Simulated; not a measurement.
# Rb2F8Au2, PBE: a self-consistent calculation at fixed positions

Program: an electronic-structure code (development build), plane waves with its own PAW datasets. The cell is strained, with displaced atoms. It was generated, and needn't be a real material.

## Input

Lengths are in Å, energies in eV and positions fractional. Keys for the starting density, mixing and convergence are left out.

```yaml
crystal:
  lattice:
    - [-0.242663, 6.231919, 0.024241]
    - [6.249686, -0.242663, 0.081103]
    - [2.925755, 2.971388, -5.816788]
  atoms:
    - { symbol: Rb, position: [0.24659, 0.242462, 0.507515] }
    - { symbol: Rb, position: [0.755419, 0.761341, 0.502293] }
    - { symbol: F, position: [0.758373, 0.285745, 0.772287] }
    - { symbol: F, position: [0.284491, 0.456758, 0.751482] }
    - { symbol: F, position: [0.460768, 0.96644, 0.76372] }
    - { symbol: F, position: [0.954872, 0.79413, 0.769244] }
    - { symbol: F, position: [0.739089, 0.551527, 0.224033] }
    - { symbol: F, position: [0.218225, 0.719371, 0.243083] }
    - { symbol: F, position: [0.050296, 0.212071, 0.237189] }
    - { symbol: F, position: [0.52525, 0.037515, 0.24327] }
    - { symbol: Au, position: [0.518778, 0.012952, 0.992005] }
    - { symbol: Au, position: [0.994206, 0.488471, 0.012405] }
kpoints:
  mp_grid: { grid: [3, 3, 3], shift: [0.5, 0.5, 0.0] }
magnetization:
  spin_polarized: false
scf:
  occupations: { method: fermi_dirac }
  lower_state_search: "off"
hamiltonian:
  pseudopotentials: { kind: paw }
  xc: pbe
basis:
  ecutwfc: 420
```

## Result

- Free energy: -39298.4340 eV per cell, -3274.8695 eV per atom (its zero depends on the PAW datasets)
- Energy extrapolated to zero smearing: -39298.4326 eV per cell
- Valence electrons: 112
- k-points at the start of the run: 14
- Spin: not polarised

Electrons near each atom are the smooth valence density's integral over a sphere (radii in Å: Rb 1.40, F 0.96, Au 1.40). The spheres may overlap, only waves up to 11 Å⁻¹ are summed, and the values aren't ionic charges.

| Atom | Electrons |
|---|---|
| Rb 1 | 7.48 |
| Rb 2 | 7.48 |
| F 3 | 6.76 |
| F 4 | 6.62 |
| F 5 | 6.70 |
| F 6 | 6.61 |
| F 7 | 6.69 |
| F 8 | 6.63 |
| F 9 | 6.64 |
| F 10 | 6.72 |
| Au 11 | 18.39 |
| Au 12 | 17.78 |

Long-wave Fourier components of the smooth valence density, as its integral over the cell times exp(-iG·r), in electrons:

| h k l | d, Å | Re | Im |
|---|---|---|---|
| 0 0 1 | 5.868 | 22.9 | -0.02 |
| 0 1 0 | 5.567 | 1.70 | -2.24 |
| 1 0 0 | 5.516 | -0.04 | 1.83 |
| 1 0 1 | 5.473 | -0.96 | 0.26 |
| 0 1 1 | 5.445 | 0.33 | -0.50 |
| 1 -1 0 | 4.584 | -30.6 | -0.92 |
| 1 1 1 | 4.240 | -32.2 | 2.12 |
| 1 -1 1 | 3.635 | -37.4 | 1.13 |
| 1 -1 -1 | 3.590 | -37.3 | -1.78 |
| 1 1 0 | 3.478 | -37.2 | 1.91 |
| 1 1 2 | 3.397 | -35.9 | 2.94 |
| 0 1 -1 | 3.354 | -1.74 | -3.43 |
| 1 0 -1 | 3.325 | 1.19 | 6.48 |
| 1 0 2 | 3.297 | -0.07 | -0.20 |

This state isn't known to be the ground state.
